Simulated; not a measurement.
# S8Y4Cu2K2, a composed functional: a self-consistent calculation at fixed positions

Program: an electronic-structure code (development build), plane waves with its own PAW datasets. The cell is a slab in vacuum. It was generated, and needn't be a real material.

## Input

Lengths are in Å, energies in eV and positions fractional. Keys for the starting density, mixing and convergence are left out.

```yaml
crystal:
  lattice:
    - [3.847095, 0.0, 0.0]
    - [1.740419, 6.787274, 0.0]
    - [0.0, 0.0, 22.839094]
  atoms:
    - { symbol: S, position: [0.239095, 0.573126, 0.535069] }
    - { symbol: S, position: [0.75878, 0.57293, 0.225054] }
    - { symbol: S, position: [0.755464, 0.534484, 0.0504] }
    - { symbol: S, position: [0.258054, 0.535231, 0.361442] }
    - { symbol: "Y", position: [0.36381, 0.303205, 0.259113] }
    - { symbol: "Y", position: [0.641123, 0.820758, 0.560877] }
    - { symbol: "Y", position: [0.633294, 0.796813, 0.331171] }
    - { symbol: "Y", position: [0.364941, 0.26831, 0.017189] }
    - { symbol: S, position: [0.413151, 0.158849, 0.140371] }
    - { symbol: S, position: [0.550186, 0.930045, 0.444268] }
    - { symbol: S, position: [0.011002, 0.037926, 0.29119] }
    - { symbol: S, position: [0.973014, 0.109055, 0.602226] }
    - { symbol: Cu, position: [0.818599, 0.356639, 0.13812] }
    - { symbol: Cu, position: [0.163829, 0.743549, 0.448544] }
    - { symbol: K, position: [0.101273, 0.813833, 0.136534] }
    - { symbol: K, position: [0.876185, 0.285468, 0.449736] }
kpoints:
  mp_grid: { grid: [5, 3, 1], shift: [0.0, 0.5, 0.0] }
magnetization:
  spin_polarized: false
scf:
  occupations: { method: fermi_dirac }
  lower_state_search: "off"
hamiltonian:
  pseudopotentials: { kind: paw }
  xc:
    exchange: { pbe: { weight: 1.0, kappa: 1.168, mu: 0.1413 } }
    correlation: lyp
basis:
  ecutwfc: 420
```

## Result

- Free energy: -38554.5377 eV per cell, -2409.6586 eV per atom (its zero depends on the PAW datasets)
- Energy extrapolated to zero smearing: -38554.4228 eV per cell
- Valence electrons: 148
- k-points at the start of the run: 8
- Spin: not polarised

Electrons near each atom are the smooth valence density's integral over a sphere (radii in Å: S 1.32, Y 1.40, Cu 1.40, K 1.40). The spheres may overlap, only waves up to 11 Å⁻¹ are summed, and the values aren't ionic charges.

| Atom | Electrons |
|---|---|
| S 1 | 5.40 |
| S 2 | 5.39 |
| S 3 | 5.31 |
| S 4 | 5.43 |
| Y 5 | 8.81 |
| Y 6 | 8.83 |
| Y 7 | 8.88 |
| Y 8 | 8.71 |
| S 9 | 5.40 |
| S 10 | 5.48 |
| S 11 | 5.46 |
| S 12 | 5.07 |
| Cu 13 | 18.64 |
| Cu 14 | 18.79 |
| K 15 | 7.87 |
| K 16 | 7.86 |

Long-wave Fourier components of the smooth valence density, as its integral over the cell times exp(-iG·r), in electrons:

| h k l | d, Å | Re | Im |
|---|---|---|---|
| 0 0 1 | 22.839 | -24.7 | -66.9 |
| 0 0 2 | 11.419 | 22.5 | -16.6 |
| 0 0 3 | 7.613 | -21.8 | -17.1 |
| 0 1 0 | 6.787 | -11.0 | 2.90 |
| 0 1 1 | 6.506 | -19.1 | -25.4 |
| 0 1 -1 | 6.506 | -7.87 | -49.4 |
| 0 1 2 | 5.835 | -23.0 | 19.9 |
| 0 1 -2 | 5.835 | 22.1 | 7.42 |
| 0 0 4 | 5.710 | -5.49 | 2.54 |
| 0 1 3 | 5.066 | 11.0 | 3.99 |
| 0 1 -3 | 5.066 | 1.66 | -12.4 |
| 0 0 5 | 4.568 | -3.26 | -0.47 |
| 0 1 4 | 4.369 | -2.72 | -2.77 |
| 0 1 -4 | 4.369 | -1.98 | 3.80 |

This state isn't known to be the ground state.
